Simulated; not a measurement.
# Ba2MnTeO6, PBEsol: a self-consistent calculation at fixed positions

Program: an electronic-structure code (development build), plane waves with its own PAW datasets. The cell matches entry 4003662 of the Crystallography Open Database, at 1.037 times its volume per atom.

## Input

Lengths are in Å, energies in eV and positions fractional. Keys for the starting density, mixing and convergence are left out.

```yaml
crystal:
  lattice:
    - [0.0, 4.15511132, 4.15511132]
    - [4.15511132, 0.0, 4.15511132]
    - [4.15511132, 4.15511132, 0.0]
  atoms:
    - { symbol: Ba, position: [0.25, 0.25, 0.25] }
    - { symbol: Ba, position: [0.75, 0.75, 0.75] }
    - { symbol: Mn, position: [0.0, 0.0, 0.0] }
    - { symbol: Te, position: [0.5, 0.5, 0.5] }
    - { symbol: O, position: [0.73535, 0.26465, 0.26465] }
    - { symbol: O, position: [0.26465, 0.73535, 0.26465] }
    - { symbol: O, position: [0.26465, 0.73535, 0.73535] }
    - { symbol: O, position: [0.73535, 0.26465, 0.73535] }
    - { symbol: O, position: [0.26465, 0.26465, 0.73535] }
    - { symbol: O, position: [0.73535, 0.73535, 0.26465] }
kpoints:
  mp_grid: { grid: [4, 4, 4], shift: [0.0, 0.0, 0.0] }
magnetization:
  spin_polarized: true
scf:
  occupations: { method: fermi_dirac, width: 0.1118 }
hamiltonian:
  pseudopotentials: { kind: paw }
  xc: pbesol
basis:
  ecutwfc: 420
```

## Result

- Free energy: -25865.8121 eV per cell, -2586.5812 eV per atom (its zero depends on the PAW datasets)
- Energy extrapolated to zero smearing: -25865.8077 eV per cell
- Valence electrons: 87
- k-points at the start of the run: 8
- Spin: collinear
- Total spin moment of the cell: about 5.0 μB

Electrons near each atom are the smooth valence density's integral over a sphere (radii in Å: Ba 1.40, Mn 1.40, Te 1.40, O 0.95). The spheres may overlap, only waves up to 11 Å⁻¹ are summed, and the values aren't ionic charges. The spin moments are the program's own, from other spheres that don't overlap.

| Atom | Electrons | Spin moment, μB |
|---|---|---|
| Ba 1 | 7.36 | 0.00 |
| Ba 2 | 7.36 | 0.00 |
| Mn 3 | 14.05 | 4.09 |
| Te 4 | 15.16 | 0.03 |
| O 5 | 5.69 | 0.05 |
| O 6 | 5.69 | 0.05 |
| O 7 | 5.69 | 0.05 |
| O 8 | 5.69 | 0.05 |
| O 9 | 5.69 | 0.05 |
| O 10 | 5.69 | 0.05 |

Long-wave Fourier components of the smooth valence density, as its integral over the cell times exp(-iG·r), in electrons:

| h k l | d, Å | Re | Im |
|---|---|---|---|
| 0 0 1 | 4.798 | -2.72 | 0.00 |
| 0 1 0 | 4.798 | -2.72 | 0.00 |
| 1 0 0 | 4.798 | -2.72 | 0.00 |
| 1 1 1 | 4.798 | -2.72 | 0.00 |
| 0 1 1 | 4.155 | 23.1 | 0.00 |
| 1 0 1 | 4.155 | 23.1 | 0.00 |
| 1 1 0 | 4.155 | 23.1 | 0.00 |
| 1 2 1 | 2.938 | 17.1 | 0.00 |
| 2 1 1 | 2.938 | 17.1 | 0.00 |
| 0 1 -1 | 2.938 | 17.1 | 0.00 |
| 1 0 -1 | 2.938 | 17.1 | 0.00 |
| 1 1 2 | 2.938 | 17.1 | 0.00 |
| 1 -1 0 | 2.938 | 17.1 | 0.00 |
| 0 1 2 | 2.506 | 2.11 | 0.00 |

This state isn't known to be the ground state.
